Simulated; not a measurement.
# Dy2Ag2, PBE: a self-consistent calculation at fixed positions

Program: an electronic-structure code (development build), plane waves with its own PAW datasets. The cell is strained, with displaced atoms. It was generated, and needn't be a real material.

## Input

Lengths are in Å, energies in eV and positions fractional. Keys for the starting density, mixing and convergence are left out.

```yaml
crystal:
  lattice:
    - [7.305225, 0.003413, -0.038039]
    - [0.001706, 3.646712, -0.014356]
    - [-0.01902, -0.014356, 3.667387]
  atoms:
    - { symbol: Dy, position: [0.250274, 0.491613, 0.471936] }
    - { symbol: Dy, position: [0.711453, 0.5465, 0.486646] }
    - { symbol: Ag, position: [0.965561, 0.023723, 0.969313] }
    - { symbol: Ag, position: [0.487762, 0.998429, 0.88936] }
kpoints:
  mp_grid: { grid: [3, 5, 5], shift: [0.5, 0.5, 0.5] }
magnetization:
  spin_polarized: true
scf:
  occupations: { method: cold, width: 0.1835 }
hamiltonian:
  pseudopotentials: { kind: paw }
  xc: pbe
basis:
  ecutwfc: 420
```

## Result

- Free energy: -36392.6848 eV per cell, -9098.1712 eV per atom (its zero depends on the PAW datasets)
- Energy extrapolated to zero smearing: -36392.6818 eV per cell
- Valence electrons: 78
- k-points at the start of the run: 38
- Spin: collinear
- Total spin moment of the cell: about 9.5 μB

Electrons near each atom are the smooth valence density's integral over a sphere (radii in Å: Dy 1.40, Ag 1.40). The spheres may overlap, only waves up to 11 Å⁻¹ are summed, and the values aren't ionic charges. The spin moments are the program's own, from other spheres that don't overlap.

| Atom | Electrons | Spin moment, μB |
|---|---|---|
| Dy 1 | 17.80 | 4.59 |
| Dy 2 | 17.84 | 4.59 |
| Ag 3 | 18.05 | 0.01 |
| Ag 4 | 18.21 | 0.02 |

Long-wave Fourier components of the smooth valence density, as its integral over the cell times exp(-iG·r), in electrons:

| h k l | d, Å | Re | Im |
|---|---|---|---|
| 1 0 0 | 7.305 | -4.75 | 1.91 |
| 0 0 1 | 3.667 | -3.20 | 8.26 |
| 2 0 0 | 3.652 | 0.31 | 1.62 |
| 0 1 0 | 3.647 | 0.63 | 1.37 |
| 1 0 -1 | 3.291 | 7.01 | 8.09 |
| 1 1 0 | 3.264 | -1.28 | -0.27 |
| 1 0 1 | 3.264 | 4.70 | -3.52 |
| 1 -1 0 | 3.261 | 6.66 | 5.73 |
| 2 0 -1 | 2.601 | 41.9 | -0.74 |
| 0 1 -1 | 2.596 | 40.8 | -16.4 |
| 2 1 0 | 2.582 | 43.8 | 7.62 |
| 2 -1 0 | 2.579 | 39.4 | 14.9 |
| 0 1 1 | 2.576 | 41.4 | 7.92 |
| 2 0 1 | 2.575 | 36.7 | 22.8 |

This state isn't known to be the ground state. An open f shell has many self-consistent states, and a run often ends in a higher one.
